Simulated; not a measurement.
# ZnF6Sn, PBE: a self-consistent calculation at fixed positions

Program: an electronic-structure code (development build), plane waves with its own PAW datasets. The cell matches entry 1537433 of the Crystallography Open Database, at 1.037 times its volume per atom.

## Input

Lengths are in Å, energies in eV and positions fractional. Keys for the starting density, mixing and convergence are left out.

```yaml
crystal:
  lattice:
    - [5.279499, 0.0, 0.0]
    - [-2.639749, 4.572182, 0.0]
    - [-2.639749, 1.524061, 4.656334]
  atoms:
    - { symbol: Zn, position: [0.5, 0.5, 0.5] }
    - { symbol: F, position: [0.421, 0.981, 0.249] }
    - { symbol: F, position: [0.019, 0.191, 0.249] }
    - { symbol: F, position: [0.809, 0.579, 0.249] }
    - { symbol: F, position: [0.579, 0.019, 0.751] }
    - { symbol: F, position: [0.981, 0.809, 0.751] }
    - { symbol: F, position: [0.191, 0.421, 0.751] }
    - { symbol: Sn, position: [0.0, 0.0, 0.0] }
kpoints:
  mp_grid: { grid: [4, 4, 4], shift: [0.0, 0.0, 0.5] }
magnetization:
  spin_polarized: false
scf:
  occupations: { method: methfessel_paxton, width: 0.1512 }
  lower_state_search: "off"
hamiltonian:
  pseudopotentials: { kind: paw }
  xc: pbe
basis:
  ecutwfc: 420
```

## Result

- Free energy: -14194.0273 eV per cell, -1774.2534 eV per atom (its zero depends on the PAW datasets)
- Energy extrapolated to zero smearing: -14194.0273 eV per cell
- Valence electrons: 68
- k-points at the start of the run: 12
- Spin: not polarised

Electrons near each atom are the smooth valence density's integral over a sphere (radii in Å: Zn 1.40, F 0.96, Sn 1.40). The spheres may overlap, only waves up to 11 Å⁻¹ are summed, and the values aren't ionic charges.

| Atom | Electrons |
|---|---|
| Zn 1 | 10.46 |
| F 2 | 6.67 |
| F 3 | 6.67 |
| F 4 | 6.67 |
| F 5 | 6.67 |
| F 6 | 6.67 |
| F 7 | 6.67 |
| Sn 8 | 12.70 |

Long-wave Fourier components of the smooth valence density, as its integral over the cell times exp(-iG·r), in electrons:

| h k l | d, Å | Re | Im |
|---|---|---|---|
| 0 0 1 | 4.656 | 0.90 | 0.00 |
| 1 -1 -1 | 4.345 | 6.53 | 0.00 |
| 0 1 0 | 4.345 | 6.53 | 0.00 |
| 1 0 0 | 4.345 | 6.53 | 0.00 |
| 1 0 -1 | 3.825 | 14.5 | 0.00 |
| 1 -1 0 | 3.825 | 14.5 | 0.00 |
| 0 1 1 | 3.825 | 14.5 | 0.00 |
| 0 1 -1 | 2.775 | 19.0 | 0.00 |
| 1 -1 -2 | 2.775 | 19.0 | 0.00 |
| 1 0 1 | 2.775 | 19.0 | 0.00 |
| 1 -2 -1 | 2.640 | 1.50 | 0.00 |
| 2 -1 -1 | 2.640 | 1.50 | 0.00 |
| 1 1 0 | 2.640 | 1.50 | 0.00 |
| 0 1 2 | 2.384 | -5.38 | 0.00 |

This state isn't known to be the ground state.
